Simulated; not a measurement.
# Sr2CoO4, r2SCAN: a self-consistent calculation at fixed positions

Program: an electronic-structure code (development build), plane waves with its own PAW datasets. The cell is a known structure type with other elements put in, at an estimated volume. It was generated, and needn't be a real material.

## Input

Lengths are in Å, energies in eV and positions fractional. Keys for the starting density, mixing and convergence are left out.

```yaml
crystal:
  lattice:
    - [0.0, 3.81560869, 0.0]
    - [3.81560869, 0.0, 0.0]
    - [1.90780484, 1.90780484, -6.27181492]
  atoms:
    - { symbol: Sr, position: [0.3525, 0.3525, 0.295] }
    - { symbol: Sr, position: [0.6475, 0.6475, 0.705] }
    - { symbol: Co, position: [0.0, 0.0, 0.0] }
    - { symbol: O, position: [0.5, 0.0, 0.0] }
    - { symbol: O, position: [0.0, 0.5, 0.0] }
    - { symbol: O, position: [0.1624, 0.1624, 0.6752] }
    - { symbol: O, position: [0.8376, 0.8376, 0.3248] }
kpoints:
  mp_grid: { grid: [5, 5, 3], shift: [0.0, 0.0, 0.5] }
magnetization:
  spin_polarized: true
scf:
  occupations: { method: gaussian, width: 0.0228 }
hamiltonian:
  pseudopotentials: { kind: paw }
  xc: r2scan
basis:
  ecutwfc: 500
```

## Result

- Free energy: -14521.6302 eV per cell, -2074.5186 eV per atom (its zero depends on the PAW datasets)
- Energy extrapolated to zero smearing: -14521.6298 eV per cell
- Valence electrons: 61
- k-points at the start of the run: 38 (the crystal's symmetry wasn't imposed)
- Spin: collinear
- Total spin moment of the cell: about 1.8 μB

Electrons near each atom are the smooth valence density's integral over a sphere (radii in Å: Sr 1.40, Co 1.39, O 0.95). The spheres may overlap, only waves up to 11 Å⁻¹ are summed, and the values aren't ionic charges. The spin moments are the program's own, from other spheres that don't overlap.

| Atom | Electrons | Spin moment, μB |
|---|---|---|
| Sr 1 | 8.12 | 0.00 |
| Sr 2 | 8.12 | 0.00 |
| Co 3 | 17.41 | 1.60 |
| O 4 | 5.68 | 0.12 |
| O 5 | 5.68 | 0.12 |
| O 6 | 5.64 | -0.07 |
| O 7 | 5.64 | -0.07 |

Long-wave Fourier components of the smooth valence density, as its integral over the cell times exp(-iG·r), in electrons:

| h k l | d, Å | Re | Im |
|---|---|---|---|
| 0 0 1 | 6.272 | 17.2 | 0.00 |
| 0 1 1 | 3.651 | 11.8 | 0.00 |
| 1 0 1 | 3.651 | 11.8 | 0.00 |
| 0 1 0 | 3.651 | 11.8 | 0.00 |
| 1 0 0 | 3.651 | 11.8 | 0.00 |
| 0 0 2 | 3.136 | 7.91 | 0.00 |
| 0 1 2 | 2.818 | 11.3 | 0.00 |
| 1 0 2 | 2.818 | 11.3 | 0.00 |
| 0 1 -1 | 2.818 | 11.3 | 0.00 |
| 1 0 -1 | 2.818 | 11.3 | 0.00 |
| 1 -1 0 | 2.698 | 19.9 | 0.00 |
| 1 1 1 | 2.698 | 19.9 | 0.00 |
| 1 1 2 | 2.478 | -2.23 | 0.00 |
| 1 -1 1 | 2.478 | -2.23 | 0.00 |

This state isn't known to be the ground state.
